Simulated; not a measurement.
# Tm4Pt4, PBE: a self-consistent calculation at fixed positions

Program: an electronic-structure code (development build), plane waves with its own PAW datasets. The cell is a known structure type with other elements put in, then strained and with its atoms displaced. It was generated, and needn't be a real material.

## Input

Lengths are in Å, energies in eV and positions fractional. Keys for the starting density, mixing and convergence are left out.

```yaml
crystal:
  lattice:
    - [6.959238, 0.092759, 0.005056]
    - [0.054639, 4.127091, 0.091319]
    - [0.004405, 0.135067, 5.908857]
  atoms:
    - { symbol: Tm, position: [0.170979, 0.2528, 0.137423] }
    - { symbol: Tm, position: [0.333248, 0.749036, 0.64658] }
    - { symbol: Tm, position: [0.668873, 0.264806, 0.346219] }
    - { symbol: Tm, position: [0.840911, 0.74589, 0.85775] }
    - { symbol: Pt, position: [0.050663, 0.242785, 0.602441] }
    - { symbol: Pt, position: [0.451815, 0.760605, 0.100677] }
    - { symbol: Pt, position: [0.540761, 0.252405, 0.898976] }
    - { symbol: Pt, position: [0.957903, 0.739489, 0.386337] }
kpoints:
  mp_grid: { grid: [3, 5, 3], shift: [0.0, 0.5, 0.0] }
magnetization:
  spin_polarized: false
scf:
  occupations: { method: fermi_dirac }
  lower_state_search: "off"
hamiltonian:
  pseudopotentials: { kind: paw }
  xc: pbe
basis:
  ecutwfc: 420
```

## Result

- Free energy: -101744.1551 eV per cell, -12718.0194 eV per atom (its zero depends on the PAW datasets)
- Energy extrapolated to zero smearing: -101743.3694 eV per cell
- Valence electrons: 164
- k-points at the start of the run: 23
- Spin: not polarised

Electrons near each atom are the smooth valence density's integral over a sphere (radii in Å: Tm 1.40, Pt 1.40). The spheres may overlap, only waves up to 11 Å⁻¹ are summed, and the values aren't ionic charges.

| Atom | Electrons |
|---|---|
| Tm 1 | 21.00 |
| Tm 2 | 21.00 |
| Tm 3 | 20.98 |
| Tm 4 | 20.94 |
| Pt 5 | 17.23 |
| Pt 6 | 17.30 |
| Pt 7 | 17.28 |
| Pt 8 | 17.23 |

Long-wave Fourier components of the smooth valence density, as its integral over the cell times exp(-iG·r), in electrons:

| h k l | d, Å | Re | Im |
|---|---|---|---|
| 1 0 0 | 6.957 | 0.52 | -2.24 |
| 0 0 1 | 5.904 | 2.99 | -0.99 |
| 1 0 1 | 4.503 | -18.1 | 0.09 |
| 1 0 -1 | 4.500 | -22.2 | -0.25 |
| 0 1 0 | 4.123 | -2.19 | 0.03 |
| 1 1 0 | 3.589 | -0.41 | -0.88 |
| 1 -1 0 | 3.506 | -0.36 | -3.33 |
| 2 0 0 | 3.479 | 7.33 | 1.34 |
| 0 1 1 | 3.454 | -22.5 | 0.86 |
| 0 1 -1 | 3.311 | 24.7 | -1.86 |
| 1 1 1 | 3.122 | -24.9 | 2.04 |
| 1 -1 -1 | 3.066 | 24.7 | -1.98 |
| 1 1 -1 | 3.014 | -24.8 | 2.05 |
| 2 0 1 | 2.998 | -28.2 | 2.88 |

This state isn't known to be the ground state.
